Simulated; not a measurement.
# YZn5, PBE: a self-consistent calculation at fixed positions

Program: an electronic-structure code (development build), plane waves with its own PAW datasets. The cell is a known structure type with other elements put in, then strained and with its atoms displaced. It was generated, and needn't be a real material.

## Input

Lengths are in Å, energies in eV and positions fractional. Keys for the starting density, mixing and convergence are left out.

```yaml
crystal:
  lattice:
    - [2.773523, 4.794676, -0.003457]
    - [-2.767859, 4.791406, 0.004263]
    - [-0.006066, 0.000365, 4.349842]
  atoms:
    - { symbol: "Y", position: [0.944381, 0.051992, 0.017908] }
    - { symbol: Zn, position: [0.478499, 0.504083, 0.552469] }
    - { symbol: Zn, position: [0.559011, 0.958218, 0.49232] }
    - { symbol: Zn, position: [0.958611, 0.515721, 0.49379] }
    - { symbol: Zn, position: [0.282338, 0.324427, 0.011507] }
    - { symbol: Zn, position: [0.65476, 0.656053, 0.989859] }
kpoints:
  mp_grid: { grid: [4, 4, 4], shift: [0.5, 0.5, 0.5] }
magnetization:
  spin_polarized: false
scf:
  occupations: { method: fermi_dirac, width: 0.0161 }
  lower_state_search: "off"
hamiltonian:
  pseudopotentials: { kind: paw }
  xc: pbe
basis:
  ecutwfc: 420
```

## Result

- Free energy: -20444.7797 eV per cell, -3407.4633 eV per atom (its zero depends on the PAW datasets)
- Energy extrapolated to zero smearing: -20444.7789 eV per cell
- Valence electrons: 71
- k-points at the start of the run: 32
- Spin: not polarised

Electrons near each atom are the smooth valence density's integral over a sphere (radii in Å: Y 1.40, Zn 1.40). The spheres may overlap, only waves up to 11 Å⁻¹ are summed, and the values aren't ionic charges.

| Atom | Electrons |
|---|---|
| Y 1 | 8.73 |
| Zn 2 | 11.21 |
| Zn 3 | 11.31 |
| Zn 4 | 11.41 |
| Zn 5 | 11.21 |
| Zn 6 | 11.39 |

Long-wave Fourier components of the smooth valence density, as its integral over the cell times exp(-iG·r), in electrons:

| h k l | d, Å | Re | Im |
|---|---|---|---|
| 1 0 0 | 4.800 | -10.3 | 6.11 |
| 0 1 0 | 4.795 | -13.5 | 0.76 |
| 1 1 0 | 4.793 | -14.2 | -2.39 |
| 0 0 1 | 4.350 | -2.23 | 1.46 |
| 1 0 -1 | 3.227 | 6.66 | -0.20 |
| 0 1 1 | 3.226 | 3.81 | -9.27 |
| 1 1 1 | 3.221 | 5.14 | 0.23 |
| 1 1 -1 | 3.221 | 3.92 | -6.30 |
| 1 0 1 | 3.220 | 6.16 | -7.27 |
| 0 1 -1 | 3.218 | 6.12 | -2.19 |
| 1 -1 0 | 2.771 | 13.3 | 8.34 |
| 2 1 0 | 2.769 | 10.3 | -0.36 |
| 1 2 0 | 2.767 | 11.6 | 2.24 |
| 2 0 0 | 2.400 | 12.3 | -0.80 |

This state isn't known to be the ground state.
